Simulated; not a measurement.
# BaP, a composed functional: a self-consistent calculation at fixed positions

Program: an electronic-structure code (development build), plane waves with its own PAW datasets. The cell is a known structure type with other elements put in, at an estimated volume. It was generated, and needn't be a real material.

## Input

Lengths are in Å, energies in eV and positions fractional. Keys for the starting density, mixing and convergence are left out.

```yaml
crystal:
  lattice:
    - [0.0, 3.044674, 3.044674]
    - [3.044674, 0.0, 3.044674]
    - [3.044674, 3.044674, 0.0]
  atoms:
    - { symbol: Ba, position: [0.0, 0.0, 0.0] }
    - { symbol: P, position: [0.5, 0.5, 0.5] }
kpoints:
  mp_grid: { grid: [5, 5, 5], shift: [0.0, 0.0, 0.0] }
magnetization:
  spin_polarized: false
scf:
  occupations: { method: fermi_dirac }
  lower_state_search: "off"
hamiltonian:
  pseudopotentials: { kind: paw }
  xc: { exchange: { slater: 0.47, rpw86: 0.53 }, correlation: pbe }
basis:
  ecutwfc: 420
```

## Result

- Free energy: -6611.5473 eV per cell, -3305.7737 eV per atom (its zero depends on the PAW datasets)
- Energy extrapolated to zero smearing: -6611.4948 eV per cell
- Valence electrons: 15
- k-points at the start of the run: 10
- Spin: not polarised

Electrons near each atom are the smooth valence density's integral over a sphere (radii in Å: Ba 1.40, P 1.39). The spheres may overlap, only waves up to 11 Å⁻¹ are summed, and the values aren't ionic charges.

| Atom | Electrons |
|---|---|
| Ba 1 | 7.47 |
| P 2 | 4.38 |

Long-wave Fourier components of the smooth valence density, as its integral over the cell times exp(-iG·r), in electrons:

| h k l | d, Å | Re | Im |
|---|---|---|---|
| 0 0 1 | 3.516 | 2.00 | 0.00 |
| 0 1 0 | 3.516 | 2.00 | 0.00 |
| 1 0 0 | 3.516 | 2.00 | 0.00 |
| 1 1 1 | 3.516 | 2.00 | 0.00 |
| 0 1 1 | 3.045 | 5.41 | 0.00 |
| 1 0 1 | 3.045 | 5.41 | 0.00 |
| 1 1 0 | 3.045 | 5.41 | 0.00 |
| 0 1 -1 | 2.153 | 1.85 | 0.00 |
| 1 0 -1 | 2.153 | 1.85 | 0.00 |
| 1 1 2 | 2.153 | 1.85 | 0.00 |
| 1 2 1 | 2.153 | 1.85 | 0.00 |
| 1 -1 0 | 2.153 | 1.85 | 0.00 |
| 2 1 1 | 2.153 | 1.85 | 0.00 |
| 0 1 2 | 1.836 | 0.46 | 0.00 |

This state isn't known to be the ground state.
